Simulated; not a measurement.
# Cr4S8Cd2, PBE: a self-consistent calculation at fixed positions

Program: an electronic-structure code (development build), plane waves with its own PAW datasets. The cell is a slab in vacuum. It was generated, and needn't be a real material.

## Input

Lengths are in Å, energies in eV and positions fractional. Keys for the starting density, mixing and convergence are left out.

```yaml
crystal:
  lattice:
    - [7.102091, 0.0, 0.0]
    - [3.523485, -6.074933, 0.0]
    - [0.0, 0.0, 18.741481]
  atoms:
    - { symbol: Cr, position: [0.834269, 0.850992, 0.21173] }
    - { symbol: Cr, position: [0.374426, 0.850168, 0.23108] }
    - { symbol: Cr, position: [0.855159, 0.361699, 0.222543] }
    - { symbol: Cr, position: [0.6729, 0.699384, 0.066467] }
    - { symbol: S, position: [0.5094, 0.566883, 0.147374] }
    - { symbol: S, position: [0.737518, 0.135509, 0.271773] }
    - { symbol: S, position: [0.569695, 0.947969, 0.131493] }
    - { symbol: S, position: [0.033072, 0.008883, 0.161783] }
    - { symbol: S, position: [0.95134, 0.56818, 0.135946] }
    - { symbol: S, position: [0.174039, 0.180296, 0.291514] }
    - { symbol: S, position: [0.68088, 0.671466, 0.284284] }
    - { symbol: S, position: [0.148683, 0.722065, 0.286983] }
    - { symbol: Cd, position: [0.010217, 0.061367, 0.035466] }
    - { symbol: Cd, position: [0.361624, 0.369386, 0.10046] }
kpoints:
  mp_grid: { grid: [3, 3, 1], shift: [0.0, 0.5, 0.0] }
magnetization:
  spin_polarized: false
scf:
  occupations: { method: fermi_dirac }
  lower_state_search: "off"
hamiltonian:
  pseudopotentials: { kind: paw }
  xc: pbe
basis:
  ecutwfc: 420
```

## Result

- Free energy: -37233.9091 eV per cell, -2659.5649 eV per atom (its zero depends on the PAW datasets)
- Energy extrapolated to zero smearing: -37233.5587 eV per cell
- Valence electrons: 144
- k-points at the start of the run: 5
- Spin: not polarised

Electrons near each atom are the smooth valence density's integral over a sphere (radii in Å: Cr 1.40, S 1.32, Cd 1.40). The spheres may overlap, only waves up to 11 Å⁻¹ are summed, and the values aren't ionic charges.

| Atom | Electrons |
|---|---|
| Cr 1 | 14.06 |
| Cr 2 | 13.67 |
| Cr 3 | 13.58 |
| Cr 4 | 13.89 |
| S 5 | 5.51 |
| S 6 | 5.37 |
| S 7 | 5.80 |
| S 8 | 5.45 |
| S 9 | 5.58 |
| S 10 | 5.18 |
| S 11 | 5.50 |
| S 12 | 5.13 |
| Cd 13 | 18.68 |
| Cd 14 | 18.79 |

Long-wave Fourier components of the smooth valence density, as its integral over the cell times exp(-iG·r), in electrons:

| h k l | d, Å | Re | Im |
|---|---|---|---|
| 0 0 1 | 18.741 | 64.5 | -104 |
| 0 0 2 | 9.371 | -30.7 | -62.0 |
| 0 0 3 | 6.247 | -12.7 | -0.25 |
| 1 0 0 | 6.144 | 8.71 | 11.8 |
| 1 1 0 | 6.119 | 5.27 | -15.1 |
| 0 1 0 | 6.075 | 9.99 | 8.89 |
| 1 0 1 | 5.838 | 14.0 | 0.80 |
| 1 0 -1 | 5.838 | -6.96 | 6.28 |
| 1 1 1 | 5.817 | -6.12 | -2.66 |
| 1 1 -1 | 5.817 | 14.9 | -3.32 |
| 0 1 1 | 5.779 | 14.8 | -5.46 |
| 0 1 -1 | 5.779 | -6.96 | 2.71 |
| 1 0 2 | 5.138 | 5.61 | -3.46 |
| 1 0 -2 | 5.138 | -3.10 | -14.5 |

This state isn't known to be the ground state.
